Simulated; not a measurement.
# Sr4H8, PBE: a self-consistent calculation at fixed positions

Program: an electronic-structure code (development build), plane waves with its own PAW datasets. The cell is strained, with displaced atoms. It was generated, and needn't be a real material.

## Input

Lengths are in Å, energies in eV and positions fractional. Keys for the starting density, mixing and convergence are left out.

```yaml
crystal:
  lattice:
    - [6.383499, 0.009472, -0.014459]
    - [0.010929, 7.284062, -0.01052]
    - [-0.008804, -0.005551, 3.863719]
  atoms:
    - { symbol: Sr, position: [0.017879, 0.107207, 0.286729] }
    - { symbol: Sr, position: [0.982913, 0.847224, 0.74826] }
    - { symbol: Sr, position: [0.492707, 0.391119, 0.275466] }
    - { symbol: Sr, position: [0.490614, 0.611503, 0.783281] }
    - { symbol: H, position: [0.00837, 0.37657, 0.20859] }
    - { symbol: H, position: [0.968278, 0.563914, 0.753985] }
    - { symbol: H, position: [0.461342, 0.07237, 0.20701] }
    - { symbol: H, position: [0.533007, 0.911094, 0.736282] }
    - { symbol: H, position: [0.25718, 0.764796, 0.270071] }
    - { symbol: H, position: [0.740809, 0.241196, 0.767338] }
    - { symbol: H, position: [0.750015, 0.756469, 0.20695] }
    - { symbol: H, position: [0.278663, 0.210731, 0.786988] }
kpoints:
  mp_grid: { grid: [3, 3, 5], shift: [0.0, 0.0, 0.5] }
magnetization:
  spin_polarized: false
scf:
  occupations: { method: fermi_dirac }
  lower_state_search: "off"
hamiltonian:
  pseudopotentials: { kind: paw }
  xc: pbe
basis:
  ecutwfc: 420
```

## Result

- Free energy: -14295.6088 eV per cell, -1191.3007 eV per atom (its zero depends on the PAW datasets)
- Energy extrapolated to zero smearing: -14295.5898 eV per cell
- Valence electrons: 48
- k-points at the start of the run: 23
- Spin: not polarised

Electrons near each atom are the smooth valence density's integral over a sphere (radii in Å: Sr 1.40, H 0.66). The spheres may overlap, only waves up to 11 Å⁻¹ are summed, and the values aren't ionic charges.

| Atom | Electrons |
|---|---|
| Sr 1 | 8.25 |
| Sr 2 | 8.25 |
| Sr 3 | 8.31 |
| Sr 4 | 8.34 |
| H 5 | 0.63 |
| H 6 | 0.60 |
| H 7 | 0.55 |
| H 8 | 0.58 |
| H 9 | 0.60 |
| H 10 | 0.57 |
| H 11 | 0.60 |
| H 12 | 0.57 |

Long-wave Fourier components of the smooth valence density, as the integral over the cell of the density times exp(-iG·r), in electrons:

| h k l | d, Å | Re | Im |
|---|---|---|---|
| 0 1 0 | 7.284 | -1.03 | 1.52 |
| 1 0 0 | 6.383 | -0.33 | -0.73 |
| 1 1 0 | 4.808 | 15.3 | 1.02 |
| 1 -1 0 | 4.794 | 18.0 | -1.07 |
| 0 0 1 | 3.864 | -0.35 | 0.16 |
| 0 2 0 | 3.642 | -0.34 | -0.11 |
| 0 1 -1 | 3.417 | 11.4 | 2.47 |
| 0 1 1 | 3.409 | -13.8 | 0.53 |
| 1 0 -1 | 3.312 | 0.31 | 0.31 |
| 1 0 1 | 3.299 | -3.18 | 0.24 |
| 2 0 0 | 3.192 | 19.9 | 1.50 |
| 1 2 0 | 3.167 | -3.87 | -0.36 |
| 1 -2 0 | 3.159 | -0.98 | -0.55 |
| 1 1 -1 | 3.019 | 0.60 | 0.52 |

This state isn't known to be the ground state.
